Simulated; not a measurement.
# Ba2Zn2P2F2, revPBE: a self-consistent calculation at fixed positions

Program: an electronic-structure code (development build), plane waves with its own PAW datasets. The cell is a known structure type with other elements put in, at an estimated volume, with no exact symmetry. It was generated, and needn't be a real material.

## Input

Lengths are in Å, energies in eV and positions fractional. Keys for the starting density, mixing and convergence are left out.

```yaml
crystal:
  lattice:
    - [4.23349975, 0.0489077, -0.06904265]
    - [0.0489077, 4.28372454, 0.00535902]
    - [-0.15710141, 0.01219455, 9.62010733]
  atoms:
    - { symbol: Ba, position: [0.25909, 0.269094, 0.331754] }
    - { symbol: Ba, position: [0.785047, 0.736172, 0.674805] }
    - { symbol: Zn, position: [0.298941, 0.761385, 0.006575] }
    - { symbol: Zn, position: [0.776735, 0.209232, 0.002402] }
    - { symbol: P, position: [0.734658, 0.780599, 0.152985] }
    - { symbol: P, position: [0.256739, 0.311176, 0.850465] }
    - { symbol: F, position: [0.249793, 0.76958, 0.522317] }
    - { symbol: F, position: [0.757619, 0.221557, 0.499225] }
kpoints:
  mp_grid: { grid: [4, 4, 2], shift: [0.0, 0.0, 0.5] }
magnetization:
  spin_polarized: false
scf:
  occupations: { method: fermi_dirac }
  lower_state_search: "off"
hamiltonian:
  pseudopotentials: { kind: paw }
  xc: revpbe
basis:
  ecutwfc: 420
```

## Result

- Free energy: -21703.3709 eV per cell, -2712.9214 eV per atom (its zero depends on the PAW datasets)
- Energy extrapolated to zero smearing: -21703.3692 eV per cell
- Valence electrons: 68
- k-points at the start of the run: 16
- Spin: not polarised

Electrons near each atom are the smooth valence density's integral over a sphere (radii in Å: Ba 1.40, Zn 1.40, P 1.39, F 0.96). The spheres may overlap, only waves up to 11 Å⁻¹ are summed, and the values aren't ionic charges.

| Atom | Electrons |
|---|---|
| Ba 1 | 7.35 |
| Ba 2 | 7.38 |
| Zn 3 | 11.30 |
| Zn 4 | 11.23 |
| P 5 | 4.53 |
| P 6 | 4.47 |
| F 7 | 6.71 |
| F 8 | 6.71 |

Long-wave Fourier components of the smooth valence density, as its integral over the cell times exp(-iG·r), in electrons:

| h k l | d, Å | Re | Im |
|---|---|---|---|
| 0 0 1 | 9.616 | 6.29 | 0.42 |
| 0 0 2 | 4.808 | 23.9 | -2.59 |
| 0 1 0 | 4.283 | 3.37 | 0.56 |
| 1 0 0 | 4.231 | -0.55 | 0.21 |
| 1 0 -1 | 3.920 | 1.27 | -1.05 |
| 0 1 1 | 3.917 | -3.66 | -0.70 |
| 0 1 -1 | 3.908 | 6.43 | 1.70 |
| 1 0 1 | 3.827 | -5.51 | 1.88 |
| 1 0 -2 | 3.229 | -9.54 | 0.79 |
| 0 0 3 | 3.205 | 9.99 | 0.45 |
| 0 1 2 | 3.203 | 17.3 | -1.90 |
| 0 1 -2 | 3.193 | -7.16 | 1.22 |
| 1 0 2 | 3.126 | 6.60 | -0.32 |
| 1 1 0 | 3.045 | 16.8 | -0.26 |

This state isn't known to be the ground state.
